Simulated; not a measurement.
# K4O4Ag4, a composed functional: a self-consistent calculation at fixed positions

Program: an electronic-structure code (development build), plane waves with its own PAW datasets. The cell is strained, with displaced atoms. It was generated, and needn't be a real material.

## Input

Lengths are in Å, energies in eV and positions fractional. Keys for the starting density, mixing and convergence are left out.

```yaml
crystal:
  lattice:
    - [0.116813, -0.03995, 5.509534]
    - [4.96345, -5.020099, 2.897178]
    - [4.948989, 5.122452, -2.684941]
  atoms:
    - { symbol: K, position: [0.767978, 0.193396, 0.176204] }
    - { symbol: K, position: [0.037558, 0.17399, 0.802492] }
    - { symbol: K, position: [0.758032, 0.825319, 0.81103] }
    - { symbol: K, position: [0.399716, 0.825724, 0.165522] }
    - { symbol: O, position: [0.244855, 0.197509, 0.191588] }
    - { symbol: O, position: [0.521027, 0.205614, 0.797385] }
    - { symbol: O, position: [0.25762, 0.811925, 0.79976] }
    - { symbol: O, position: [0.936118, 0.800259, 0.202671] }
    - { symbol: Ag, position: [0.380515, 0.216224, 0.497502] }
    - { symbol: Ag, position: [0.392228, 0.517232, 0.784637] }
    - { symbol: Ag, position: [0.118606, 0.795805, 0.511308] }
    - { symbol: Ag, position: [0.083554, 0.508712, 0.196829] }
kpoints:
  mp_grid: { grid: [4, 3, 3], shift: [0.0, 0.0, 0.0] }
magnetization:
  spin_polarized: false
scf:
  occupations: { method: fermi_dirac }
  lower_state_search: "off"
hamiltonian:
  pseudopotentials: { kind: paw }
  xc: { exchange: rpbe, correlation: pbe }
basis:
  ecutwfc: 420
```

## Result

- Free energy: -38838.6909 eV per cell, -3236.5576 eV per atom (its zero depends on the PAW datasets)
- Energy extrapolated to zero smearing: -38838.6909 eV per cell
- Valence electrons: 136
- k-points at the start of the run: 19
- Spin: not polarised

Electrons near each atom are the smooth valence density's integral over a sphere (radii in Å: K 1.40, O 0.95, Ag 1.40). The spheres may overlap, only waves up to 11 Å⁻¹ are summed, and the values aren't ionic charges.

| Atom | Electrons |
|---|---|
| K 1 | 7.88 |
| K 2 | 7.89 |
| K 3 | 7.88 |
| K 4 | 7.89 |
| O 5 | 5.54 |
| O 6 | 5.54 |
| O 7 | 5.61 |
| O 8 | 5.56 |
| Ag 9 | 18.05 |
| Ag 10 | 18.12 |
| Ag 11 | 18.11 |
| Ag 12 | 18.13 |

Long-wave Fourier components of the smooth valence density, as the integral over the cell of the density times exp(-iG·r), in electrons:

| h k l | d, Å | Re | Im |
|---|---|---|---|
| 0 0 1 | 7.147 | -5.05 | 2.51 |
| 0 1 0 | 6.999 | -5.07 | 1.92 |
| 0 1 -1 | 5.050 | -7.33 | 0.19 |
| 0 1 1 | 4.952 | -11.7 | 2.21 |
| 1 1 0 | 4.902 | 2.64 | 33.3 |
| 1 1 -1 | 4.865 | 0.45 | -40.0 |
| 1 0 0 | 4.803 | 3.17 | -40.0 |
| 1 0 -1 | 4.727 | -0.55 | 41.1 |
| 0 0 2 | 3.573 | -27.0 | -6.92 |
| 1 1 1 | 3.532 | -2.08 | 10.4 |
| 1 2 -1 | 3.523 | 2.30 | -8.49 |
| 1 2 0 | 3.520 | 0.36 | 8.77 |
| 1 0 1 | 3.512 | 3.20 | -6.72 |
| 0 2 0 | 3.499 | -26.9 | -1.04 |

This state isn't known to be the ground state.
